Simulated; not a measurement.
# NaBa2ReO6, PBE: a self-consistent calculation at fixed positions

Program: an electronic-structure code (development build), plane waves with its own PAW datasets. The cell is disordered. It was generated, and needn't be a real material.

## Input

Lengths are in Å, energies in eV and positions fractional. Keys for the starting density, mixing and convergence are left out.

```yaml
crystal:
  lattice:
    - [6.115192, 0.203071, -0.122345]
    - [0.379652, 5.940819, 0.426294]
    - [0.519799, -0.038322, 4.382929]
  atoms:
    - { symbol: Na, position: [0.804471, 0.390782, 0.024616] }
    - { symbol: Ba, position: [0.021489, 0.745413, 0.51116] }
    - { symbol: Ba, position: [0.484063, 0.877518, 0.874098] }
    - { symbol: Re, position: [0.301869, 0.396615, 0.924336] }
    - { symbol: O, position: [0.414578, 0.563119, 0.314096] }
    - { symbol: O, position: [0.491959, 0.279011, 0.323611] }
    - { symbol: O, position: [0.170519, 0.105212, 0.209603] }
    - { symbol: O, position: [0.965254, 0.020061, 0.017901] }
    - { symbol: O, position: [0.244828, 0.178727, 0.551363] }
    - { symbol: O, position: [0.963261, 0.229356, 0.572697] }
kpoints:
  mp_grid: { grid: [3, 3, 4], shift: [0.0, 0.5, 0.0] }
magnetization:
  spin_polarized: false
scf:
  occupations: { method: fermi_dirac }
  lower_state_search: "off"
hamiltonian:
  pseudopotentials: { kind: paw }
  xc: pbe
basis:
  ecutwfc: 420
```

## Result

- Free energy: -27642.8462 eV per cell, -2764.2846 eV per atom (its zero depends on the PAW datasets)
- Energy extrapolated to zero smearing: -27642.7120 eV per cell
- Valence electrons: 80
- k-points at the start of the run: 19
- Spin: not polarised

Electrons near each atom are the smooth valence density's integral over a sphere (radii in Å: Na 1.40, Ba 1.40, Re 1.40, O 0.95). The spheres may overlap, only waves up to 11 Å⁻¹ are summed, and the values aren't ionic charges.

| Atom | Electrons |
|---|---|
| Na 1 | 8.44 |
| Ba 2 | 7.45 |
| Ba 3 | 7.46 |
| Re 4 | 13.37 |
| O 5 | 5.52 |
| O 6 | 5.46 |
| O 7 | 5.50 |
| O 8 | 5.46 |
| O 9 | 5.51 |
| O 10 | 5.42 |

Long-wave Fourier components of the smooth valence density, as its integral over the cell times exp(-iG·r), in electrons:

| h k l | d, Å | Re | Im |
|---|---|---|---|
| 1 0 0 | 6.066 | 2.18 | -17.2 |
| 0 1 0 | 5.930 | -4.38 | -18.6 |
| 1 1 0 | 4.443 | 3.84 | -1.19 |
| 0 0 1 | 4.385 | 8.36 | -2.67 |
| 1 -1 0 | 4.064 | 14.7 | 2.13 |
| 1 0 1 | 3.719 | -3.44 | 5.93 |
| 0 1 1 | 3.633 | -7.02 | -2.28 |
| 0 1 -1 | 3.427 | -2.05 | -4.45 |
| 1 0 -1 | 3.409 | -3.07 | 0.48 |
| 1 1 1 | 3.313 | 2.20 | -10.7 |
| 2 0 0 | 3.033 | 3.09 | 13.3 |
| 1 -1 1 | 3.010 | -7.86 | 0.46 |
| 0 2 0 | 2.965 | -2.37 | 6.03 |
| 1 1 -1 | 2.958 | 2.63 | 6.26 |

This state isn't known to be the ground state.
